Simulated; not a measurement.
# Fe2Sb2, r2SCAN +U: a self-consistent calculation at fixed positions

Program: an electronic-structure code (development build), plane waves with its own PAW datasets. The cell is a known structure type with other elements put in, at an estimated volume. It was generated, and needn't be a real material.

## Input

Lengths are in Å, energies in eV and positions fractional. Keys for the starting density, mixing and convergence are left out.

```yaml
crystal:
  lattice:
    - [5.47939994, 2.73969997, 2.73969997]
    - [2.73969997, 5.47939994, 2.73969997]
    - [2.73969997, 2.73969997, 5.47939994]
  atoms:
    - { symbol: Fe, position: [0.0, 0.0, 0.0], spin: 5.0 }
    - { symbol: Fe, position: [0.5, 0.5, 0.5], spin: 5.0 }
    - { symbol: Sb, position: [0.25, 0.25, 0.25] }
    - { symbol: Sb, position: [0.75, 0.75, 0.75] }
kpoints:
  mp_grid: { grid: [5, 5, 5], shift: [0.0, 0.0, 0.0] }
magnetization:
  spin_polarized: true
scf:
  occupations: { method: fermi_dirac, width: 0.0858 }
hamiltonian:
  pseudopotentials: { kind: paw }
  xc: r2scan
  hubbard:
    projectors: all-electron-ortho-atomic
    sites: [{ species: Fe, l: d, u_eff: 5.67 }]
basis:
  ecutwfc: 500
```

## Result

- Free energy: -21964.7774 eV per cell, -5491.1944 eV per atom (its zero depends on the PAW datasets)
- Energy extrapolated to zero smearing: -21964.7541 eV per cell
- Valence electrons: 62
- k-points at the start of the run: 63 (the crystal's symmetry wasn't imposed)
- Spin: collinear
- Total spin moment of the cell: about 6.4 μB

Electrons near each atom are the smooth valence density's integral over a sphere (radii in Å: Fe 1.40, Sb 1.40). The spheres may overlap, only waves up to 11 Å⁻¹ are summed, and the values aren't ionic charges. The spin moments are the program's own, from other spheres that don't overlap.

| Atom | Electrons | Spin moment, μB |
|---|---|---|
| Fe 1 | 15.26 | 3.43 |
| Fe 2 | 15.26 | 3.43 |
| Sb 3 | 13.29 | -0.18 |
| Sb 4 | 13.29 | -0.18 |

Long-wave Fourier components of the smooth valence density, as its integral over the cell times exp(-iG·r), in electrons:

| h k l | d, Å | Re | Im |
|---|---|---|---|
| 0 0 1 | 3.304 | 0.05 | 0.00 |
| 1 0 0 | 3.304 | -0.05 | 0.00 |
| 0 1 1 | 3.163 | 4.76 | 0.00 |
| 1 0 1 | 3.163 | 4.76 | 0.00 |
| 1 1 0 | 3.163 | 4.76 | 0.00 |
| 2 2 2 | 3.163 | 4.75 | 0.00 |
| 1 2 1 | 2.740 | 37.7 | 0.00 |
| 1 1 2 | 2.740 | 37.9 | 0.00 |
| 2 1 1 | 2.740 | 37.9 | 0.00 |
| 1 2 2 | 2.514 | 0.03 | 0.00 |
| 2 2 1 | 2.514 | -0.03 | 0.00 |
| 3 2 2 | 2.109 | -0.17 | 0.00 |
| 2 2 3 | 2.109 | 0.17 | 0.00 |
| 0 1 -1 | 1.937 | 27.5 | 0.00 |

This state isn't known to be the ground state.
